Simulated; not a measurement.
# CRh2B2Ce, PBE +U: a self-consistent calculation at fixed positions

Program: an electronic-structure code (development build), plane waves with its own PAW datasets. The cell is strained, with displaced atoms. It was generated, and needn't be a real material.

## Input

Lengths are in Å, energies in eV and positions fractional. Keys for the starting density, mixing and convergence are left out.

```yaml
crystal:
  lattice:
    - [-0.024747, 3.921369, 0.030096]
    - [3.86241, -0.024747, -0.035936]
    - [1.966409, 1.908465, -5.293696]
  atoms:
    - { symbol: C, position: [0.981279, 0.00563, 0.008386] }
    - { symbol: Rh, position: [0.741794, 0.247515, 0.496362] }
    - { symbol: Rh, position: [0.256637, 0.757401, 0.493153] }
    - { symbol: B, position: [0.166719, 0.145375, 0.698338] }
    - { symbol: B, position: [0.851468, 0.855711, 0.295985] }
    - { symbol: Ce, position: [0.507262, 0.49637, 1.5e-05] }
kpoints:
  mp_grid: { grid: [5, 5, 4], shift: [0.0, 0.5, 0.5] }
magnetization:
  spin_polarized: true
scf:
  occupations: { method: fermi_dirac, width: 0.1047 }
hamiltonian:
  pseudopotentials: { kind: paw }
  xc: pbe
  hubbard:
    projectors: all-electron-ortho-atomic
    sites: [{ species: Ce, l: f, u_eff: 3.24 }]
basis:
  ecutwfc: 420
```

## Result

- Free energy: -19946.7266 eV per cell, -3324.4544 eV per atom (its zero depends on the PAW datasets)
- Energy extrapolated to zero smearing: -19946.6871 eV per cell
- Valence electrons: 56
- k-points at the start of the run: 50
- Spin: collinear
- Total spin moment of the cell: about 0.9 μB

Electrons near each atom are the smooth valence density's integral over a sphere (radii in Å: C 1.06, Rh 1.40, B 1.15, Ce 1.40). The spheres may overlap, only waves up to 11 Å⁻¹ are summed, and the values aren't ionic charges. The spin moments are the program's own, from other spheres that don't overlap.

| Atom | Electrons | Spin moment, μB |
|---|---|---|
| C 1 | 3.99 | -0.03 |
| Rh 2 | 16.56 | -0.03 |
| Rh 3 | 16.56 | -0.03 |
| B 4 | 3.09 | 0.00 |
| B 5 | 3.33 | 0.00 |
| Ce 6 | 9.29 | 0.90 |

Eigenvalues of the Hubbard occupation matrices (spin up; spin down):

- Ce 6 4f: 0.01 0.01 0.01 0.01 0.01 0.02 0.94; 0.01 0.01 0.01 0.01 0.01 0.02 0.02

Long-wave Fourier components of the smooth valence density, as its integral over the cell times exp(-iG·r), in electrons:

| h k l | d, Å | Re | Im |
|---|---|---|---|
| 0 0 1 | 5.290 | -18.5 | -1.16 |
| 1 0 0 | 3.695 | -2.51 | 0.53 |
| 1 0 1 | 3.659 | -0.08 | 0.41 |
| 0 1 1 | 3.649 | -1.75 | -0.39 |
| 0 1 0 | 3.607 | -0.24 | -0.25 |
| 1 -1 0 | 2.769 | -11.4 | -0.49 |
| 1 1 1 | 2.734 | -11.3 | -0.58 |
| 0 0 2 | 2.645 | 22.8 | 0.94 |
| 1 0 -1 | 2.642 | -2.52 | 0.67 |
| 0 1 2 | 2.628 | -3.34 | -0.45 |
| 1 0 2 | 2.603 | -3.87 | 0.17 |
| 0 1 -1 | 2.581 | -4.08 | 0.06 |
| 1 -1 -1 | 2.477 | 21.9 | 0.06 |
| 1 1 2 | 2.431 | 21.5 | 0.84 |

This state isn't known to be the ground state. An open f shell has many self-consistent states, and a run often ends in a higher one.
